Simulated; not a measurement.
# ZrRb2Cl5Se, a composed functional: a self-consistent calculation at fixed positions

Program: an electronic-structure code (development build), plane waves with its own PAW datasets. The cell is a crystal's, with a point defect. It was generated, and needn't be a real material.

## Input

Lengths are in Å, energies in eV and positions fractional. Keys for the starting density, mixing and convergence are left out.

```yaml
crystal:
  lattice:
    - [0.04188, 5.210553, 5.099972]
    - [5.111139, 0.128936, 5.012916]
    - [5.132726, 5.145085, 0.107349]
  atoms:
    - { symbol: Zr, position: [0.964738, 0.002923, 0.020084] }
    - { symbol: Rb, position: [0.265861, 0.210391, 0.276295] }
    - { symbol: Rb, position: [0.76997, 0.758933, 0.725456] }
    - { symbol: Cl, position: [0.737191, 0.260797, 0.232044] }
    - { symbol: Cl, position: [0.238239, 0.762254, 0.236028] }
    - { symbol: Cl, position: [0.224073, 0.78141, 0.759923] }
    - { symbol: Se, position: [0.782171, 0.24992, 0.729648] }
    - { symbol: Cl, position: [0.251036, 0.243272, 0.739912] }
    - { symbol: Cl, position: [0.774843, 0.762809, 0.195152] }
kpoints:
  mp_grid: { grid: [3, 3, 3], shift: [0.5, 0.5, 0.5] }
magnetization:
  spin_polarized: false
scf:
  occupations: { method: cold, width: 0.125 }
  lower_state_search: "off"
hamiltonian:
  pseudopotentials: { kind: paw }
  xc: { exchange: { rpw86: 0.69, b88: 0.31 }, correlation: lda }
basis:
  ecutwfc: 420
```

## Result

- Free energy: -22033.8727 eV per cell, -2448.2081 eV per atom (its zero depends on the PAW datasets)
- Energy extrapolated to zero smearing: -22033.8722 eV per cell
- Valence electrons: 81
- k-points at the start of the run: 14
- Spin: not polarised

Electrons near each atom are the smooth valence density's integral over a sphere (radii in Å: Zr 1.40, Rb 1.40, Cl 1.28, Se 1.40). The spheres may overlap, only waves up to 11 Å⁻¹ are summed, and the values aren't ionic charges.

| Atom | Electrons |
|---|---|
| Zr 1 | 10.31 |
| Rb 2 | 7.45 |
| Rb 3 | 7.45 |
| Cl 4 | 6.30 |
| Cl 5 | 6.28 |
| Cl 6 | 6.28 |
| Se 7 | 15.02 |
| Cl 8 | 6.23 |
| Cl 9 | 6.40 |

Long-wave Fourier components of the smooth valence density, as its integral over the cell times exp(-iG·r), in electrons:

| h k l | d, Å | Re | Im |
|---|---|---|---|
| 1 1 1 | 5.963 | 12.2 | 9.04 |
| 1 0 0 | 5.899 | 14.1 | 10.0 |
| 0 0 1 | 5.796 | 8.44 | 7.61 |
| 0 1 0 | 5.764 | 13.4 | -8.56 |
| 1 0 1 | 5.110 | -1.19 | 5.54 |
| 0 1 1 | 5.101 | 15.1 | 2.59 |
| 1 1 0 | 5.000 | 15.2 | 0.20 |
| 2 1 1 | 3.644 | 0.69 | 4.41 |
| 1 1 2 | 3.632 | 0.35 | 0.29 |
| 1 -1 0 | 3.588 | 0.66 | -1.34 |
| 1 2 1 | 3.577 | 16.1 | 0.61 |
| 1 0 -1 | 3.564 | 15.5 | -1.07 |
| 0 1 -1 | 3.507 | 0.42 | 4.43 |
| 2 1 2 | 3.120 | 2.81 | -6.00 |

This state isn't known to be the ground state.
